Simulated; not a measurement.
# FeCu3C, a composed functional: a self-consistent calculation at fixed positions

Program: an electronic-structure code (development build), plane waves with its own PAW datasets. The cell is a known structure type with other elements put in, at an estimated volume. It was generated, and needn't be a real material.

## Input

Lengths are in Å, energies in eV and positions fractional. Keys for the starting density, mixing and convergence are left out.

```yaml
crystal:
  lattice:
    - [3.800623, 0.0, 0.0]
    - [0.0, 3.800623, 0.0]
    - [0.0, 0.0, 3.800623]
  atoms:
    - { symbol: Fe, position: [0.0, 0.0, 0.0], spin: 4.0 }
    - { symbol: Cu, position: [0.0, 0.5, 0.5], spin: 1.0 }
    - { symbol: Cu, position: [0.5, 0.0, 0.5], spin: 1.0 }
    - { symbol: Cu, position: [0.5, 0.5, 0.0], spin: 1.0 }
    - { symbol: C, position: [0.5, 0.5, 0.5] }
kpoints:
  mp_grid: { grid: [3, 3, 3], shift: [0, 0, 0] }
magnetization:
  spin_polarized: true
scf:
  occupations: { method: fermi_dirac }
hamiltonian:
  pseudopotentials: { kind: paw }
  xc: { exchange: pbesol, correlation: pbesol, exx: { coeff: 0.136 } }
basis:
  ecutwfc: 420
```

## Result

The hybrid ran on the mesh above. Its free energy and density were then corrected to a 5×5×5 mesh, by adding the change that a PBEsol run showed between the two meshes.

- Free energy: -24479.3546 eV per cell, -4895.8709 eV per atom (its zero depends on the PAW datasets)
- Valence electrons: 77
- k-points at the start of the run: 4
- Spin: collinear
- Total spin moment of the cell: about 3.2 μB

Electrons near each atom are the smooth valence density's integral over a sphere (radii in Å: Fe 1.40, Cu 1.40, C 1.06). The spheres may overlap, only waves up to 11 Å⁻¹ are summed, and the values aren't ionic charges. The spin moments are the program's own, from other spheres that don't overlap.

| Atom | Electrons | Spin moment, μB |
|---|---|---|
| Fe 1 | 15.45 | 2.91 |
| Cu 2 | 19.40 | 0.01 |
| Cu 3 | 19.40 | 0.01 |
| Cu 4 | 19.40 | 0.01 |
| C 5 | 4.15 | 0.06 |

Long-wave Fourier components of the smooth valence density, as its integral over the cell times exp(-iG·r), in electrons:

| h k l | d, Å | Re | Im |
|---|---|---|---|
| 0 0 1 | 3.801 | -6.05 | 0.00 |
| 0 1 0 | 3.801 | -6.05 | 0.00 |
| 1 0 0 | 3.801 | -6.05 | 0.00 |
| 0 1 1 | 2.687 | -1.08 | 0.00 |
| 0 1 -1 | 2.687 | -1.08 | 0.00 |
| 1 0 1 | 2.687 | -1.08 | 0.00 |
| 1 0 -1 | 2.687 | -1.08 | 0.00 |
| 1 1 0 | 2.687 | -1.08 | 0.00 |
| 1 -1 0 | 2.687 | -1.08 | 0.00 |
| 1 1 1 | 2.194 | 44.2 | 0.00 |
| 1 1 -1 | 2.194 | 44.2 | 0.00 |
| 1 -1 1 | 2.194 | 44.2 | 0.00 |
| 1 -1 -1 | 2.194 | 44.2 | 0.00 |
| 0 0 2 | 1.900 | 41.8 | 0.00 |

This state isn't known to be the ground state.
